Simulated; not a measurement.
# Ba2Hg2Ge2Se8, PBE: a self-consistent calculation at fixed positions

Program: an electronic-structure code (development build), plane waves with its own PAW datasets. The cell is strained, with displaced atoms. It was generated, and needn't be a real material.

## Input

Lengths are in Å, energies in eV and positions fractional. Keys for the starting density, mixing and convergence are left out.

```yaml
crystal:
  lattice:
    - [-11.223535, -0.020835, 0.001581]
    - [-0.010681, -5.521722, 3.361893]
    - [0.009743, 5.490971, 3.311138]
  atoms:
    - { symbol: Ba, position: [0.999388, 0.972432, 0.015924] }
    - { symbol: Ba, position: [0.493663, 0.991332, 0.000783] }
    - { symbol: Hg, position: [0.749944, 0.631102, 0.27187] }
    - { symbol: Hg, position: [0.239033, 0.266888, 0.613675] }
    - { symbol: Ge, position: [0.738658, 0.27881, 0.708337] }
    - { symbol: Ge, position: [0.255461, 0.660983, 0.25804] }
    - { symbol: Se, position: [0.396652, 0.93892, 0.473774] }
    - { symbol: Se, position: [0.579294, 0.459111, 0.927365] }
    - { symbol: Se, position: [0.088551, 0.941413, 0.457795] }
    - { symbol: Se, position: [0.924847, 0.462429, 0.893148] }
    - { symbol: Se, position: [0.748153, 0.899321, 0.719437] }
    - { symbol: Se, position: [0.241462, 0.674235, 0.862585] }
    - { symbol: Se, position: [0.741899, 0.15123, 0.259023] }
    - { symbol: Se, position: [0.25216, 0.291225, 0.181841] }
kpoints:
  mp_grid: { grid: [2, 3, 3], shift: [0.0, 0.5, 0.5] }
magnetization:
  spin_polarized: false
scf:
  occupations: { method: fermi_dirac }
  lower_state_search: "off"
hamiltonian:
  pseudopotentials: { kind: paw }
  xc: pbe
basis:
  ecutwfc: 420
```

## Result

- Free energy: -91878.5006 eV per cell, -6562.7500 eV per atom (its zero depends on the PAW datasets)
- Energy extrapolated to zero smearing: -91878.4992 eV per cell
- Valence electrons: 216
- k-points at the start of the run: 10
- Spin: not polarised

Electrons near each atom are the smooth valence density's integral over a sphere (radii in Å: Ba 1.40, Hg 1.40, Ge 1.40, Se 1.40). The spheres may overlap, only waves up to 11 Å⁻¹ are summed, and the values aren't ionic charges.

| Atom | Electrons |
|---|---|
| Ba 1 | 7.39 |
| Ba 2 | 7.36 |
| Hg 3 | 18.50 |
| Hg 4 | 18.76 |
| Ge 5 | 13.01 |
| Ge 6 | 13.13 |
| Se 7 | 15.10 |
| Se 8 | 15.10 |
| Se 9 | 15.08 |
| Se 10 | 14.97 |
| Se 11 | 15.03 |
| Se 12 | 15.15 |
| Se 13 | 14.95 |
| Se 14 | 15.15 |

Long-wave Fourier components of the smooth valence density, as its integral over the cell times exp(-iG·r), in electrons:

| h k l | d, Å | Re | Im |
|---|---|---|---|
| 1 0 0 | 11.223 | 0.60 | -3.39 |
| 0 1 0 | 5.730 | 0.24 | -5.30 |
| 0 0 1 | 5.684 | 2.58 | -0.25 |
| 2 0 0 | 5.612 | -75.0 | -5.03 |
| 0 1 -1 | 5.506 | -49.3 | 5.76 |
| 1 1 0 | 5.108 | 3.68 | -1.92 |
| 1 -1 0 | 5.099 | -3.98 | -5.40 |
| 1 0 -1 | 5.074 | 5.88 | 13.5 |
| 1 0 1 | 5.067 | -9.65 | 17.6 |
| 1 1 -1 | 4.951 | 15.3 | 8.34 |
| 1 -1 1 | 4.936 | -16.3 | -4.86 |
| 2 1 0 | 4.014 | 11.5 | 11.2 |
| 2 -1 0 | 4.005 | 20.2 | -9.00 |
| 2 0 -1 | 3.997 | 18.7 | -13.7 |

This state isn't known to be the ground state.
